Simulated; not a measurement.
# Cd4Ir2, a composed functional: a self-consistent calculation at fixed positions

Program: an electronic-structure code (development build), plane waves with its own PAW datasets. The cell is a known structure type with other elements put in, at an estimated volume. It was generated, and needn't be a real material.

## Input

Lengths are in Å, energies in eV and positions fractional. Keys for the starting density, mixing and convergence are left out.

```yaml
crystal:
  lattice:
    - [-3.24433683, 3.24433683, 2.76306343]
    - [3.24433683, -3.24433683, 2.76306343]
    - [3.24433683, 3.24433683, -2.76306343]
  atoms:
    - { symbol: Cd, position: [0.658, 0.158, 0.816] }
    - { symbol: Cd, position: [0.158, 0.342, 0.5] }
    - { symbol: Cd, position: [0.342, 0.842, 0.184] }
    - { symbol: Cd, position: [0.842, 0.658, 0.5] }
    - { symbol: Ir, position: [0.25, 0.25, 0.0] }
    - { symbol: Ir, position: [0.75, 0.75, 0.0] }
kpoints:
  mp_grid: { grid: [4, 4, 4], shift: [0.0, 0.0, 0.0] }
magnetization:
  spin_polarized: false
scf:
  occupations: { method: fermi_dirac, width: 0.0418 }
  lower_state_search: "off"
hamiltonian:
  pseudopotentials: { kind: paw }
  xc: { exchange: { slater: 0.31, rpbe: 0.69 }, correlation: vwn5 }
basis:
  ecutwfc: 420
```

## Result

- Free energy: -56869.0980 eV per cell, -9478.1830 eV per atom (its zero depends on the PAW datasets)
- Energy extrapolated to zero smearing: -56869.0721 eV per cell
- Valence electrons: 114
- k-points at the start of the run: 13
- Spin: not polarised

Electrons near each atom are the smooth valence density's integral over a sphere (radii in Å: Cd 1.40, Ir 1.40). The spheres may overlap, only waves up to 11 Å⁻¹ are summed, and the values aren't ionic charges.

| Atom | Electrons |
|---|---|
| Cd 1 | 18.84 |
| Cd 2 | 18.84 |
| Cd 3 | 18.84 |
| Cd 4 | 18.84 |
| Ir 5 | 15.98 |
| Ir 6 | 15.98 |

Long-wave Fourier components of the smooth valence density, as its integral over the cell times exp(-iG·r), in electrons:

| h k l | d, Å | Re | Im |
|---|---|---|---|
| 1 -1 0 | 4.588 | 7.16 | 0.00 |
| 0 0 1 | 4.588 | 7.16 | 0.00 |
| 1 -1 -1 | 3.244 | -1.37 | 0.00 |
| 1 -1 1 | 3.244 | -1.37 | 0.00 |
| 1 1 -1 | 2.763 | 32.5 | 0.00 |
| 0 1 1 | 2.569 | 36.7 | 0.00 |
| 0 1 -2 | 2.569 | -36.7 | 0.00 |
| 1 0 1 | 2.569 | -36.7 | 0.00 |
| 1 0 -2 | 2.569 | 36.7 | 0.00 |
| 1 -2 0 | 2.569 | -36.7 | 0.00 |
| 1 -2 1 | 2.569 | 36.7 | 0.00 |
| 2 -1 0 | 2.569 | 36.7 | 0.00 |
| 2 -1 -1 | 2.569 | -36.7 | 0.00 |
| 0 2 -1 | 2.367 | -28.2 | 0.00 |

This state isn't known to be the ground state.
